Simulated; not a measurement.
# ZrMg2I6, PBE: a self-consistent calculation at fixed positions

Program: an electronic-structure code (development build), plane waves with its own PAW datasets. The cell is a known structure type with other elements put in, at an estimated volume. It was generated, and needn't be a real material.

## Input

Lengths are in Å, energies in eV and positions fractional. Keys for the starting density, mixing and convergence are left out.

```yaml
crystal:
  lattice:
    - [0.0, 5.464715, 5.464715]
    - [5.464715, 0.0, 5.464715]
    - [5.464715, 5.464715, 0.0]
  atoms:
    - { symbol: Zr, position: [0.0, 0.0, 0.0] }
    - { symbol: Mg, position: [0.25, 0.25, 0.25] }
    - { symbol: Mg, position: [0.75, 0.75, 0.75] }
    - { symbol: I, position: [0.755, 0.245, 0.245] }
    - { symbol: I, position: [0.245, 0.755, 0.245] }
    - { symbol: I, position: [0.245, 0.755, 0.755] }
    - { symbol: I, position: [0.755, 0.245, 0.755] }
    - { symbol: I, position: [0.245, 0.245, 0.755] }
    - { symbol: I, position: [0.755, 0.755, 0.245] }
kpoints:
  mp_grid: { grid: [3, 3, 3], shift: [0.0, 0.0, 0.0] }
magnetization:
  spin_polarized: false
scf:
  occupations: { method: fermi_dirac }
  lower_state_search: "off"
hamiltonian:
  pseudopotentials: { kind: paw }
  xc: pbe
basis:
  ecutwfc: 420
```

## Result

- Free energy: -53112.3257 eV per cell, -5901.3695 eV per atom (its zero depends on the PAW datasets)
- Energy extrapolated to zero smearing: -53112.2669 eV per cell
- Valence electrons: 134
- k-points at the start of the run: 4
- Spin: not polarised

Electrons near each atom are the smooth valence density's integral over a sphere (radii in Å: Zr 1.40, Mg 1.40, I 1.40). The spheres may overlap, only waves up to 11 Å⁻¹ are summed, and the values aren't ionic charges.

| Atom | Electrons |
|---|---|
| Zr 1 | 10.29 |
| Mg 2 | 8.51 |
| Mg 3 | 8.51 |
| I 4 | 15.16 |
| I 5 | 15.16 |
| I 6 | 15.16 |
| I 7 | 15.16 |
| I 8 | 15.16 |
| I 9 | 15.16 |

Long-wave Fourier components of the smooth valence density, as its integral over the cell times exp(-iG·r), in electrons:

| h k l | d, Å | Re | Im |
|---|---|---|---|
| 0 0 1 | 6.310 | 12.7 | 0.00 |
| 0 1 0 | 6.310 | 12.7 | 0.00 |
| 1 0 0 | 6.310 | 12.7 | 0.00 |
| 1 1 1 | 6.310 | 12.7 | 0.00 |
| 0 1 1 | 5.465 | 20.9 | 0.00 |
| 1 0 1 | 5.465 | 20.9 | 0.00 |
| 1 1 0 | 5.465 | 20.9 | 0.00 |
| 0 1 -1 | 3.864 | -1.49 | 0.00 |
| 1 0 -1 | 3.864 | -1.49 | 0.00 |
| 1 1 2 | 3.864 | -1.49 | 0.00 |
| 1 2 1 | 3.864 | -1.49 | 0.00 |
| 1 -1 0 | 3.864 | -1.49 | 0.00 |
| 2 1 1 | 3.864 | -1.49 | 0.00 |
| 0 1 2 | 3.295 | 5.81 | 0.00 |

This state isn't known to be the ground state.
